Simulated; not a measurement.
# Te4Mo4Sb2, HSE06: a self-consistent calculation at fixed positions

Program: an electronic-structure code (development build), plane waves with its own PAW datasets. The cell is a known structure type with other elements put in, at an estimated volume. It was generated, and needn't be a real material.

## Input

Lengths are in Å, energies in eV and positions fractional. Keys for the starting density, mixing and convergence are left out.

```yaml
crystal:
  lattice:
    - [7.084937, 0.0, 0.0]
    - [0.0, 3.463785, 0.0]
    - [-2.711318, 0.0, 9.814606]
  atoms:
    - { symbol: Te, position: [0.2783, 0.25, 0.9891] }
    - { symbol: Te, position: [0.7217, 0.75, 0.0109] }
    - { symbol: Mo, position: [0.6645, 0.25, 0.4802] }
    - { symbol: Mo, position: [0.3355, 0.75, 0.5198] }
    - { symbol: Sb, position: [0.9971, 0.25, 0.3378] }
    - { symbol: Sb, position: [0.0029, 0.75, 0.6622] }
    - { symbol: Te, position: [0.526, 0.25, 0.6933] }
    - { symbol: Te, position: [0.474, 0.75, 0.3067] }
    - { symbol: Mo, position: [0.8943, 0.25, 0.8857] }
    - { symbol: Mo, position: [0.1057, 0.75, 0.1143] }
kpoints:
  mp_grid: { grid: [2, 4, 1], shift: [0, 0, 0] }
magnetization:
  spin_polarized: false
scf:
  occupations: { method: fermi_dirac }
hamiltonian:
  pseudopotentials: { kind: paw }
  xc: hse06
basis:
  ecutwfc: 420
```

## Result

The hybrid ran on the mesh above. Its free energy and density were then corrected to a 3×5×2 mesh, by adding the change that a PBE run showed between the two meshes.

- Free energy: -60746.4252 eV per cell, -6074.6425 eV per atom (its zero depends on the PAW datasets)
- Valence electrons: 150
- k-points at the start of the run: 6
- Spin: not polarised

Electrons near each atom are the smooth valence density's integral over a sphere (radii in Å: Te 1.40, Mo 1.40, Sb 1.40). The spheres may overlap, only waves up to 11 Å⁻¹ are summed, and the values aren't ionic charges.

| Atom | Electrons |
|---|---|
| Te 1 | 14.29 |
| Te 2 | 14.29 |
| Mo 3 | 12.64 |
| Mo 4 | 12.64 |
| Sb 5 | 12.97 |
| Sb 6 | 12.97 |
| Te 7 | 14.38 |
| Te 8 | 14.38 |
| Mo 9 | 12.62 |
| Mo 10 | 12.62 |

Long-wave Fourier components of the smooth valence density, as its integral over the cell times exp(-iG·r), in electrons:

| h k l | d, Å | Re | Im |
|---|---|---|---|
| 0 0 1 | 9.815 | -1.55 | 0.00 |
| 1 0 0 | 6.829 | 0.36 | 0.00 |
| 1 0 -1 | 6.471 | 26.9 | 0.00 |
| 1 0 1 | 5.014 | 7.81 | 0.00 |
| 0 0 2 | 4.907 | 19.6 | 0.00 |
| 1 0 -2 | 4.609 | 7.29 | 0.00 |
| 1 0 2 | 3.561 | -13.8 | 0.00 |
| 2 0 -1 | 3.530 | -19.1 | 0.00 |
| 2 0 0 | 3.415 | 15.7 | 0.00 |
| 1 0 -3 | 3.314 | -3.45 | 0.00 |
| 0 0 3 | 3.272 | 31.6 | 0.00 |
| 0 1 1 | 3.266 | 12.9 | 0.00 |
| 0 1 -1 | 3.266 | -12.9 | 0.00 |
| 2 0 -2 | 3.236 | -30.3 | 0.00 |

This state isn't known to be the ground state.
